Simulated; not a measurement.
# FeO3Pb, a composed functional: a self-consistent calculation at fixed positions

Program: an electronic-structure code (development build), plane waves with its own PAW datasets. The cell is a known structure type with other elements put in, then strained and with its atoms displaced. It was generated, and needn't be a real material.

## Input

Lengths are in Å, energies in eV and positions fractional. Keys for the starting density, mixing and convergence are left out.

```yaml
crystal:
  lattice:
    - [3.728571, -0.011585, -0.023315]
    - [-0.011585, 3.92702, 0.113554]
    - [-0.023315, 0.113554, 3.839051]
  atoms:
    - { symbol: Fe, position: [0.497653, 0.499879, 0.511995] }
    - { symbol: O, position: [0.501992, 0.491507, 0.998443] }
    - { symbol: O, position: [0.019152, 0.513663, 0.508544] }
    - { symbol: O, position: [0.515165, 0.999299, 0.505487] }
    - { symbol: Pb, position: [0.010413, 0.996133, 0.991786] }
kpoints:
  mp_grid: { grid: [5, 5, 5], shift: [0.0, 0.0, 0.5] }
magnetization:
  spin_polarized: false
scf:
  occupations: { method: fermi_dirac }
  lower_state_search: "off"
hamiltonian:
  pseudopotentials: { kind: paw }
  xc: { exchange: slater, correlation: pbe }
basis:
  ecutwfc: 420
```

## Result

- Free energy: -17537.9653 eV per cell, -3507.5931 eV per atom (its zero depends on the PAW datasets)
- Energy extrapolated to zero smearing: -17537.8694 eV per cell
- Valence electrons: 48
- k-points at the start of the run: 63
- Spin: not polarised

Electrons near each atom are the smooth valence density's integral over a sphere (radii in Å: Fe 1.40, O 0.95, Pb 1.40). The spheres may overlap, only waves up to 11 Å⁻¹ are summed, and the values aren't ionic charges.

| Atom | Electrons |
|---|---|
| Fe 1 | 16.97 |
| O 2 | 5.55 |
| O 3 | 5.59 |
| O 4 | 5.53 |
| Pb 5 | 11.80 |

Long-wave Fourier components of the smooth valence density, as the integral over the cell of the density times exp(-iG·r), in electrons:

| h k l | d, Å | Re | Im |
|---|---|---|---|
| 0 1 0 | 3.922 | -8.41 | 0.40 |
| 0 0 1 | 3.834 | -8.41 | 1.91 |
| 1 0 0 | 3.728 | -8.49 | -0.83 |
| 0 1 1 | 2.825 | 13.5 | -1.02 |
| 1 -1 0 | 2.710 | 13.1 | -0.16 |
| 1 1 0 | 2.695 | 13.1 | 1.27 |
| 1 0 -1 | 2.689 | 13.0 | 0.32 |
| 0 1 -1 | 2.665 | 12.9 | 0.16 |
| 1 0 1 | 2.657 | 12.9 | -0.54 |
| 1 -1 -1 | 2.266 | 6.22 | -2.02 |
| 1 1 1 | 2.238 | 5.97 | -0.53 |
| 1 1 -1 | 2.173 | 5.72 | -1.88 |
| 1 -1 1 | 2.163 | 5.66 | -0.55 |
| 0 2 0 | 1.961 | 20.8 | 0.05 |

This state isn't known to be the ground state. Spin polarisation was switched off, and a magnetic state may lie much lower.
